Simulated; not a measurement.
# Bi2K2F12, a composed functional: a self-consistent calculation at fixed positions

Program: an electronic-structure code (development build), plane waves with its own PAW datasets. The cell is strained, with displaced atoms. It was generated, and needn't be a real material.

## Input

Lengths are in Å, energies in eV and positions fractional. Keys for the starting density, mixing and convergence are left out.

```yaml
crystal:
  lattice:
    - [5.25955, 0.094422, -0.004732]
    - [0.094422, 5.368591, 0.017906]
    - [-0.009079, 0.034359, 10.25375]
  atoms:
    - { symbol: Bi, position: [0.018085, 0.008295, 0.263505] }
    - { symbol: Bi, position: [0.989541, 0.970871, 0.756434] }
    - { symbol: K, position: [0.504752, 0.568395, 0.984968] }
    - { symbol: K, position: [0.472896, 0.503944, 0.491152] }
    - { symbol: F, position: [0.248579, 0.686566, 0.248355] }
    - { symbol: F, position: [0.731062, 0.719112, 0.763547] }
    - { symbol: F, position: [0.743344, 0.317891, 0.257532] }
    - { symbol: F, position: [0.319582, 0.269599, 0.736868] }
    - { symbol: F, position: [0.320679, 0.154346, 0.083285] }
    - { symbol: F, position: [0.123034, 0.703513, 0.91031] }
    - { symbol: F, position: [0.755879, 0.847779, 0.098116] }
    - { symbol: F, position: [0.863067, 0.266101, 0.911823] }
    - { symbol: F, position: [0.727347, 0.120368, 0.607791] }
    - { symbol: F, position: [0.900031, 0.729342, 0.362762] }
    - { symbol: F, position: [0.265642, 0.88808, 0.602447] }
    - { symbol: F, position: [0.094595, 0.307099, 0.377819] }
kpoints:
  mp_grid: { grid: [4, 4, 2], shift: [0.5, 0.0, 0.0] }
magnetization:
  spin_polarized: false
scf:
  occupations: { method: gaussian, width: 0.0979 }
  lower_state_search: "off"
hamiltonian:
  pseudopotentials: { kind: paw }
  xc:
    exchange: { pbe: { weight: 1.0, kappa: 1.188, mu: 0.2377 } }
    correlation: { pbe: { weight: 1.0, beta: 0.0325 } }
basis:
  ecutwfc: 420
```

## Result

- Free energy: -37812.1331 eV per cell, -2363.2583 eV per atom (its zero depends on the PAW datasets)
- Energy extrapolated to zero smearing: -37812.1275 eV per cell
- Valence electrons: 132
- k-points at the start of the run: 16
- Spin: not polarised

Electrons near each atom are the smooth valence density's integral over a sphere (radii in Å: Bi 1.40, K 1.40, F 0.96). The spheres may overlap, only waves up to 11 Å⁻¹ are summed, and the values aren't ionic charges.

| Atom | Electrons |
|---|---|
| Bi 1 | 12.81 |
| Bi 2 | 12.62 |
| K 3 | 7.93 |
| K 4 | 7.82 |
| F 5 | 6.64 |
| F 6 | 6.70 |
| F 7 | 6.61 |
| F 8 | 6.55 |
| F 9 | 6.52 |
| F 10 | 6.62 |
| F 11 | 6.58 |
| F 12 | 6.56 |
| F 13 | 6.62 |
| F 14 | 6.73 |
| F 15 | 6.63 |
| F 16 | 6.67 |

Long-wave Fourier components of the smooth valence density, as its integral over the cell times exp(-iG·r), in electrons:

| h k l | d, Å | Re | Im |
|---|---|---|---|
| 0 0 1 | 10.254 | 2.25 | -1.38 |
| 0 1 0 | 5.366 | 13.2 | 4.33 |
| 1 0 0 | 5.257 | 20.2 | 0.18 |
| 0 0 2 | 5.127 | -20.5 | 5.46 |
| 0 1 1 | 4.768 | -2.31 | 9.54 |
| 0 1 -1 | 4.741 | -0.01 | -1.63 |
| 1 0 -1 | 4.682 | 0.47 | 9.08 |
| 1 0 1 | 4.674 | -2.73 | -3.13 |
| 1 1 0 | 3.824 | 24.2 | 5.01 |
| 0 1 2 | 3.719 | -20.6 | -20.2 |
| 0 1 -2 | 3.694 | -16.6 | 19.1 |
| 1 -1 0 | 3.690 | 23.6 | -2.11 |
| 1 0 -2 | 3.674 | -23.1 | -23.8 |
| 1 0 2 | 3.667 | -26.6 | 18.9 |

This state isn't known to be the ground state.
